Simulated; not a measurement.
# Ni4Se8, a composed functional: a self-consistent calculation at fixed positions

Program: an electronic-structure code (development build), plane waves with its own PAW datasets. The cell is a known structure type with other elements put in, then strained and with its atoms displaced. It was generated, and needn't be a real material.

## Input

Lengths are in Å, energies in eV and positions fractional. Keys for the starting density, mixing and convergence are left out.

```yaml
crystal:
  lattice:
    - [5.861215, -0.000596, -0.000732]
    - [-0.000596, 5.858011, 0.002077]
    - [-0.000732, 0.002077, 5.860666]
  atoms:
    - { symbol: Ni, position: [0.046433, 0.999054, 0.995763] }
    - { symbol: Ni, position: [0.49708, 0.992335, 0.495544] }
    - { symbol: Ni, position: [0.485313, 0.505406, 0.93909] }
    - { symbol: Ni, position: [0.999947, 0.481256, 0.521909] }
    - { symbol: Se, position: [0.350888, 0.361787, 0.341359] }
    - { symbol: Se, position: [0.187832, 0.600194, 0.820903] }
    - { symbol: Se, position: [0.819845, 0.084499, 0.618391] }
    - { symbol: Se, position: [0.672533, 0.825818, 0.088804] }
    - { symbol: Se, position: [0.659783, 0.654194, 0.636423] }
    - { symbol: Se, position: [0.863287, 0.412013, 0.139902] }
    - { symbol: Se, position: [0.119815, 0.904698, 0.379198] }
    - { symbol: Se, position: [0.398786, 0.174561, 0.889319] }
kpoints:
  mp_grid: { grid: [3, 3, 3], shift: [0.0, 0.0, 0.0] }
magnetization:
  spin_polarized: false
scf:
  occupations: { method: fermi_dirac, width: 0.0493 }
  lower_state_search: "off"
hamiltonian:
  pseudopotentials: { kind: paw }
  xc:
    exchange: { pbe: { weight: 1.0, kappa: 0.841, mu: 0.2583 } }
    correlation: pbesol
basis:
  ecutwfc: 420
```

## Result

- Free energy: -67405.4016 eV per cell, -5617.1168 eV per atom (its zero depends on the PAW datasets)
- Energy extrapolated to zero smearing: -67405.3811 eV per cell
- Valence electrons: 200
- k-points at the start of the run: 14
- Spin: not polarised

Electrons near each atom are the smooth valence density's integral over a sphere (radii in Å: Ni 1.38, Se 1.40). The spheres may overlap, only waves up to 11 Å⁻¹ are summed, and the values aren't ionic charges.

| Atom | Electrons |
|---|---|
| Ni 1 | 17.63 |
| Ni 2 | 18.08 |
| Ni 3 | 18.99 |
| Ni 4 | 17.99 |
| Se 5 | 14.96 |
| Se 6 | 15.60 |
| Se 7 | 15.30 |
| Se 8 | 15.04 |
| Se 9 | 15.20 |
| Se 10 | 14.97 |
| Se 11 | 15.08 |
| Se 12 | 15.37 |

Long-wave Fourier components of the smooth valence density, as its integral over the cell times exp(-iG·r), in electrons:

| h k l | d, Å | Re | Im |
|---|---|---|---|
| 1 0 0 | 5.861 | -3.65 | -1.20 |
| 0 0 1 | 5.861 | -0.65 | 10.5 |
| 0 1 0 | 5.858 | -3.73 | 2.05 |
| 1 0 -1 | 4.145 | -5.97 | 5.55 |
| 0 1 1 | 4.145 | -12.9 | -7.08 |
| 1 0 1 | 4.144 | -7.99 | -14.1 |
| 1 -1 0 | 4.144 | 12.7 | 1.05 |
| 1 1 0 | 4.143 | -8.54 | 5.03 |
| 0 1 -1 | 4.142 | -2.13 | 5.92 |
| 1 -1 -1 | 3.385 | 47.3 | -3.37 |
| 1 1 1 | 3.384 | 16.1 | 3.05 |
| 1 1 -1 | 3.382 | 37.1 | -6.83 |
| 1 -1 1 | 3.382 | 24.9 | -7.38 |
| 2 0 0 | 2.931 | 25.6 | -1.96 |

This state isn't known to be the ground state.
